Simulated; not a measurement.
# I3IrGe, PBE: a self-consistent calculation at fixed positions

Program: an electronic-structure code (development build), plane waves with its own PAW datasets. The cell is a known structure type with other elements put in, at an estimated volume. It was generated, and needn't be a real material.

## Input

Lengths are in Å, energies in eV and positions fractional. Keys for the starting density, mixing and convergence are left out.

```yaml
crystal:
  lattice:
    - [3.906791, 2.255583, 3.306156]
    - [-3.906791, 2.255583, 3.306156]
    - [0.0, -4.511175, 3.306156]
  atoms:
    - { symbol: I, position: [0.50693, 0.99874, 0.50693] }
    - { symbol: I, position: [0.50693, 0.50693, 0.99874] }
    - { symbol: I, position: [0.99874, 0.50693, 0.50693] }
    - { symbol: Ir, position: [0.01, 0.01, 0.01] }
    - { symbol: Ge, position: [0.53943, 0.53943, 0.53943] }
kpoints:
  mp_grid: { grid: [3, 3, 3], shift: [0.0, 0.0, 0.0] }
magnetization:
  spin_polarized: false
scf:
  occupations: { method: fermi_dirac }
  lower_state_search: "off"
hamiltonian:
  pseudopotentials: { kind: paw }
  xc: pbe
basis:
  ecutwfc: 420
```

## Result

- Free energy: -38762.7464 eV per cell, -7752.5493 eV per atom (its zero depends on the PAW datasets)
- Energy extrapolated to zero smearing: -38762.5208 eV per cell
- Valence electrons: 82
- k-points at the start of the run: 6
- Spin: not polarised

Electrons near each atom are the smooth valence density's integral over a sphere (radii in Å: I 1.40, Ir 1.40, Ge 1.40). The spheres may overlap, only waves up to 11 Å⁻¹ are summed, and the values aren't ionic charges.

| Atom | Electrons |
|---|---|
| I 1 | 15.09 |
| I 2 | 15.09 |
| I 3 | 15.09 |
| Ir 4 | 15.25 |
| Ge 5 | 12.91 |

Long-wave Fourier components of the smooth valence density, as its integral over the cell times exp(-iG·r), in electrons:

| h k l | d, Å | Re | Im |
|---|---|---|---|
| 0 0 1 | 5.590 | -11.8 | 3.44 |
| 0 1 0 | 5.590 | -11.8 | 3.44 |
| 1 0 0 | 5.590 | -11.8 | 3.44 |
| 0 1 1 | 4.000 | 9.46 | -6.96 |
| 1 0 1 | 4.000 | 9.46 | -6.96 |
| 1 1 0 | 4.000 | 9.46 | -6.96 |
| 0 1 -1 | 3.907 | 10.8 | 0.00 |
| 1 0 -1 | 3.907 | 10.8 | 0.00 |
| 1 -1 0 | 3.907 | 10.8 | 0.00 |
| 1 1 1 | 3.306 | 35.7 | 2.23 |
| 1 1 -1 | 3.202 | 32.7 | 0.94 |
| 1 -1 1 | 3.202 | 32.7 | 0.94 |
| 1 -1 -1 | 3.202 | 32.7 | -0.94 |
| 0 0 2 | 2.795 | 45.7 | -7.01 |

This state isn't known to be the ground state.
